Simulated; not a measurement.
# S2, r2SCAN: a self-consistent calculation at fixed positions

Program: an electronic-structure code (development build), plane waves with its own PAW datasets. The system is an isolated atom, molecule or cluster in a periodic box.

## Input

Lengths are in Å, energies in eV and positions fractional. Keys for the starting density, mixing and convergence are left out.

```yaml
crystal:
  lattice:
    - [9.823866, 0.0, 0.0]
    - [0.0, 9.735863, 0.0]
    - [0.0, 0.0, 12.073665]
  atoms:
    - { symbol: S, position: [0.988312, 0.980298, 0.568458] }
    - { symbol: S, position: [0.879455, 0.8403, 0.446563] }
kpoints:
  mp_grid: { grid: [1, 1, 1], shift: [0.0, 0.0, 0.0] }
magnetization:
  spin_polarized: false
scf:
  occupations: { method: fermi_dirac }
  lower_state_search: "off"
hamiltonian:
  pseudopotentials: { kind: paw }
  xc: r2scan
basis:
  ecutwfc: 500
```

## Result

- Free energy: -1808.6646 eV per cell, -904.3323 eV per atom (its zero depends on the PAW datasets)
- Energy extrapolated to zero smearing: -1808.5260 eV per cell
- Valence electrons: 12
- k-points at the start of the run: 1
- Spin: not polarised

Electrons near each atom are the smooth valence density's integral over a sphere (radii in Å: S 1.32). The spheres may overlap, only waves up to 11 Å⁻¹ are summed, and the values aren't ionic charges.

| Atom | Electrons |
|---|---|
| S 1 | 4.88 |
| S 2 | 4.88 |

Long-wave Fourier components of the smooth valence density, as its integral over the cell times exp(-iG·r), in electrons:

| h k l | d, Å | Re | Im |
|---|---|---|---|
| 0 0 1 | 12.074 | -10.5 | 0.50 |
| 1 0 0 | 9.824 | 9.51 | 4.19 |
| 0 1 0 | 9.736 | 8.44 | 5.33 |
| 1 0 1 | 7.620 | -7.35 | -2.84 |
| 1 0 -1 | 7.620 | -9.29 | -4.63 |
| 0 1 1 | 7.579 | -6.24 | -3.54 |
| 0 1 -1 | 7.579 | -8.48 | -5.94 |
| 1 1 0 | 6.915 | 4.05 | 6.03 |
| 1 -1 0 | 6.915 | 9.92 | -1.48 |
| 0 0 2 | 6.037 | 6.95 | -0.66 |
| 1 1 1 | 6.001 | -2.34 | -3.15 |
| 1 1 -1 | 6.001 | -4.56 | -7.53 |
| 1 -1 1 | 6.001 | -8.98 | 1.78 |
| 1 -1 -1 | 6.001 | -8.45 | 0.86 |

This state isn't known to be the ground state.
